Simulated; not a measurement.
# Ru10As20, a composed functional: a self-consistent calculation at fixed positions

Program: an electronic-structure code (development build), plane waves with its own PAW datasets. The cell is a slab in vacuum. It was generated, and needn't be a real material.

## Input

Lengths are in Å, energies in eV and positions fractional. Keys for the starting density, mixing and convergence are left out.

```yaml
crystal:
  lattice:
    - [5.566559, 0.0, 0.0]
    - [-0.092125, 6.041389, 0.0]
    - [0.0, 0.0, 28.256788]
  atoms:
    - { symbol: Ru, position: [0.008109, 0.00522, 0.026673] }
    - { symbol: Ru, position: [0.993988, 0.99421, 0.138038] }
    - { symbol: Ru, position: [0.996121, 0.997161, 0.244534] }
    - { symbol: Ru, position: [0.986664, 0.986573, 0.353421] }
    - { symbol: Ru, position: [0.987239, 0.979945, 0.463068] }
    - { symbol: Ru, position: [0.496578, 0.49047, 0.083438] }
    - { symbol: Ru, position: [0.484416, 0.494871, 0.189956] }
    - { symbol: Ru, position: [0.485292, 0.499223, 0.300533] }
    - { symbol: Ru, position: [0.491482, 0.482605, 0.40771] }
    - { symbol: Ru, position: [0.487659, 0.475805, 0.517088] }
    - { symbol: As, position: [0.173476, 0.366005, 0.028503] }
    - { symbol: As, position: [0.169266, 0.362593, 0.135942] }
    - { symbol: As, position: [0.160774, 0.368608, 0.244661] }
    - { symbol: As, position: [0.157463, 0.354483, 0.35503] }
    - { symbol: As, position: [0.149558, 0.350642, 0.463236] }
    - { symbol: As, position: [0.828282, 0.638935, 0.027321] }
    - { symbol: As, position: [0.821341, 0.631832, 0.137315] }
    - { symbol: As, position: [0.814159, 0.627277, 0.247831] }
    - { symbol: As, position: [0.822297, 0.620538, 0.355377] }
    - { symbol: As, position: [0.809025, 0.614205, 0.46427] }
    - { symbol: As, position: [0.660371, 0.129749, 0.080538] }
    - { symbol: As, position: [0.662239, 0.128012, 0.190901] }
    - { symbol: As, position: [0.662723, 0.116605, 0.297507] }
    - { symbol: As, position: [0.649397, 0.113955, 0.40996] }
    - { symbol: As, position: [0.653229, 0.11051, 0.51873] }
    - { symbol: As, position: [0.327487, 0.858776, 0.081303] }
    - { symbol: As, position: [0.331943, 0.862409, 0.189835] }
    - { symbol: As, position: [0.32459, 0.858389, 0.300369] }
    - { symbol: As, position: [0.322428, 0.846831, 0.408609] }
    - { symbol: As, position: [0.309502, 0.844741, 0.516502] }
kpoints:
  mp_grid: { grid: [3, 3, 1], shift: [0.0, 0.0, 0.0] }
magnetization:
  spin_polarized: false
scf:
  occupations: { method: fermi_dirac, width: 0.098 }
  lower_state_search: "off"
hamiltonian:
  pseudopotentials: { kind: paw }
  xc:
    exchange: { pbe: { weight: 1.0, kappa: 1.137, mu: 0.1707 } }
    correlation: lyp
basis:
  ecutwfc: 420
```

## Result

- Free energy: -155110.6818 eV per cell, -5170.3561 eV per atom (its zero depends on the PAW datasets)
- Energy extrapolated to zero smearing: -155110.5430 eV per cell
- Valence electrons: 460
- k-points at the start of the run: 5
- Spin: not polarised

Electrons near each atom are the smooth valence density's integral over a sphere (radii in Å: Ru 1.40, As 1.40). The spheres may overlap, only waves up to 11 Å⁻¹ are summed, and the values aren't ionic charges.

| Atom | Electrons |
|---|---|
| Ru 1 | 15.12 |
| Ru 2 | 15.37 |
| Ru 3 | 15.37 |
| Ru 4 | 15.37 |
| Ru 5 | 15.36 |
| Ru 6 | 15.44 |
| Ru 7 | 15.44 |
| Ru 8 | 15.40 |
| Ru 9 | 15.43 |
| Ru 10 | 15.13 |
| As 11 | 14.11 |
| As 12 | 14.30 |
| As 13 | 14.28 |
| As 14 | 14.27 |
| As 15 | 14.20 |
| As 16 | 14.01 |
| As 17 | 14.27 |
| As 18 | 14.24 |
| As 19 | 14.29 |
| As 20 | 14.26 |
| As 21 | 14.19 |
| As 22 | 14.27 |
| As 23 | 14.23 |
| As 24 | 14.26 |
| As 25 | 14.06 |
| As 26 | 14.19 |
| As 27 | 14.29 |
| As 28 | 14.30 |
| As 29 | 14.25 |
| As 30 | 14.07 |

Long-wave Fourier components of the smooth valence density, as its integral over the cell times exp(-iG·r), in electrons:

| h k l | d, Å | Re | Im |
|---|---|---|---|
| 0 0 1 | 28.257 | -37.6 | -263 |
| 0 0 2 | 14.128 | 35.7 | -10.5 |
| 0 0 3 | 9.419 | -34.2 | -73.9 |
| 0 0 4 | 7.064 | 29.9 | -18.1 |
| 0 1 0 | 6.041 | 0.06 | 1.88 |
| 0 1 1 | 5.908 | -1.61 | -0.72 |
| 0 1 -1 | 5.908 | -4.74 | -2.39 |
| 0 0 5 | 5.651 | -26.2 | -30.4 |
| 1 0 0 | 5.566 | -3.04 | -2.47 |
| 0 1 2 | 5.555 | -2.13 | -2.31 |
| 0 1 -2 | 5.555 | 1.52 | 0.53 |
| 1 0 1 | 5.461 | 24.0 | -2.29 |
| 1 0 -1 | 5.461 | 25.2 | 0.61 |
| 1 0 2 | 5.178 | 0.22 | 6.81 |

This state isn't known to be the ground state.
